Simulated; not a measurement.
# CdTe5Rh, HSE06: a self-consistent calculation at fixed positions

Program: an electronic-structure code (development build), plane waves with its own PAW datasets. The cell is a crystal's, with a point defect. It was generated, and needn't be a real material.

## Input

Lengths are in Å, energies in eV and positions fractional. Keys for the starting density, mixing and convergence are left out.

```yaml
crystal:
  lattice:
    - [0.10054, 6.285868, 0.10878]
    - [6.198086, 0.10054, 0.057099]
    - [3.092255, 3.084503, -6.018307]
  atoms:
    - { symbol: Cd, position: [0.015898, 0.997028, 0.990542] }
    - { symbol: Te, position: [0.495017, 0.469875, 0.012791] }
    - { symbol: Te, position: [0.695645, 0.240614, 0.522222] }
    - { symbol: Te, position: [0.327256, 0.374984, 0.755641] }
    - { symbol: Te, position: [0.606802, 0.075752, 0.244515] }
    - { symbol: Rh, position: [0.881973, 0.868056, 0.715736] }
    - { symbol: Te, position: [0.116076, 0.635754, 0.252963] }
kpoints:
  mp_grid: { grid: [2, 2, 2], shift: [0, 0, 0] }
magnetization:
  spin_polarized: false
scf:
  occupations: { method: fermi_dirac, width: 0.1331 }
hamiltonian:
  pseudopotentials: { kind: paw }
  xc: hse06
basis:
  ecutwfc: 420
```

## Result

The hybrid ran on the mesh above. Its free energy and density were then corrected to a 3×3×3 mesh, by adding the change that a PBE run showed between the two meshes.

- Free energy: -49579.9915 eV per cell, -7082.8559 eV per atom (its zero depends on the PAW datasets)
- Valence electrons: 117
- k-points at the start of the run: 8
- Spin: not polarised

Electrons near each atom are the smooth valence density's integral over a sphere (radii in Å: Cd 1.40, Te 1.40, Rh 1.40). The spheres may overlap, only waves up to 11 Å⁻¹ are summed, and the values aren't ionic charges.

| Atom | Electrons |
|---|---|
| Cd 1 | 18.97 |
| Te 2 | 14.11 |
| Te 3 | 14.08 |
| Te 4 | 14.24 |
| Te 5 | 14.18 |
| Rh 6 | 15.98 |
| Te 7 | 14.15 |

Long-wave Fourier components of the smooth valence density, as its integral over the cell times exp(-iG·r), in electrons:

| h k l | d, Å | Re | Im |
|---|---|---|---|
| 0 0 1 | 6.098 | 15.4 | 2.87 |
| 1 0 0 | 5.664 | 3.85 | 8.02 |
| 0 1 0 | 5.563 | 8.94 | -9.98 |
| 1 0 1 | 5.506 | 5.13 | -10.2 |
| 0 1 1 | 5.484 | 6.25 | 7.38 |
| 1 1 1 | 4.482 | 14.6 | -2.91 |
| 1 -1 0 | 4.342 | 17.6 | -3.80 |
| 1 1 0 | 3.678 | 28.0 | 49.2 |
| 1 -1 -1 | 3.557 | 34.1 | -42.0 |
| 1 1 2 | 3.548 | 48.0 | -39.0 |
| 1 -1 1 | 3.518 | 31.6 | 41.6 |
| 1 0 -1 | 3.468 | 5.73 | -18.4 |
| 0 1 -1 | 3.427 | -0.80 | 6.16 |
| 0 1 2 | 3.371 | 3.01 | -16.5 |

This state isn't known to be the ground state.
